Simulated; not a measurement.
# B2Sc4C3N, a composed functional: a self-consistent calculation at fixed positions

Program: an electronic-structure code (development build), plane waves with its own PAW datasets. The cell is a crystal's, with a point defect. It was generated, and needn't be a real material.

## Input

Lengths are in Å, energies in eV and positions fractional. Keys for the starting density, mixing and convergence are left out.

```yaml
crystal:
  lattice:
    - [0.143744, 6.871828, 0.197916]
    - [3.175721, 0.071872, -0.047874]
    - [1.70062, 1.595096, -5.419596]
  atoms:
    - { symbol: B, position: [0.00869, 0.001755, 0.997855] }
    - { symbol: B, position: [0.508472, 0.032361, 0.992995] }
    - { symbol: Sc, position: [0.15488, 0.324676, 0.320854] }
    - { symbol: Sc, position: [0.67537, 0.378909, 0.302377] }
    - { symbol: Sc, position: [0.325472, 0.663371, 0.705091] }
    - { symbol: Sc, position: [0.836743, 0.676954, 0.689798] }
    - { symbol: C, position: [0.06117, 0.127775, 0.727314] }
    - { symbol: "N", position: [0.561636, 0.158155, 0.730346] }
    - { symbol: C, position: [0.420817, 0.871014, 0.266933] }
    - { symbol: C, position: [0.935692, 0.85872, 0.274824] }
kpoints:
  mp_grid: { grid: [3, 6, 4], shift: [0.5, 0.5, 0.0] }
magnetization:
  spin_polarized: false
scf:
  occupations: { method: fermi_dirac }
  lower_state_search: "off"
hamiltonian:
  pseudopotentials: { kind: paw }
  xc:
    exchange: { pbe: { weight: 1.0, kappa: 1.175, mu: 0.2391 } }
    correlation: pbe
total_charge: 2
basis:
  ecutwfc: 420
```

## Result

- Free energy: -10066.4197 eV per cell, -1006.6420 eV per atom (its zero depends on the PAW datasets)
- Energy extrapolated to zero smearing: -10066.3527 eV per cell
- Valence electrons: 65
- k-points at the start of the run: 36
- Spin: not polarised

Electrons near each atom are the smooth valence density's integral over a sphere (radii in Å: B 1.15, Sc 1.40, C 1.06, N 1.02). The spheres may overlap, only waves up to 11 Å⁻¹ are summed, and the values aren't ionic charges.

| Atom | Electrons |
|---|---|
| B 1 | 3.43 |
| B 2 | 3.58 |
| Sc 3 | 9.75 |
| Sc 4 | 9.52 |
| Sc 5 | 9.53 |
| Sc 6 | 9.63 |
| C 7 | 4.04 |
| N 8 | 5.03 |
| C 9 | 3.87 |
| C 10 | 3.99 |

Long-wave Fourier components of the smooth valence density, as its integral over the cell times exp(-iG·r), in electrons:

| h k l | d, Å | Re | Im |
|---|---|---|---|
| 1 0 0 | 6.654 | 0.97 | 0.34 |
| 0 0 1 | 5.436 | -10.1 | 1.40 |
| 1 0 1 | 4.841 | -0.84 | -1.43 |
| 1 0 -1 | 3.775 | -1.85 | 1.25 |
| 2 0 0 | 3.327 | -2.47 | -0.82 |
| 2 0 1 | 3.216 | -6.39 | 1.13 |
| 0 1 1 | 3.071 | -4.88 | 1.67 |
| 0 1 0 | 3.020 | -3.91 | -0.18 |
| 1 1 1 | 2.905 | -3.36 | 1.16 |
| 1 -1 0 | 2.789 | 0.58 | -1.94 |
| 1 0 2 | 2.769 | 2.17 | 0.14 |
| 0 0 2 | 2.718 | -24.8 | 0.79 |
| 1 1 0 | 2.713 | 0.01 | -0.49 |
| 1 -1 -1 | 2.685 | -0.74 | 1.47 |

This state isn't known to be the ground state.
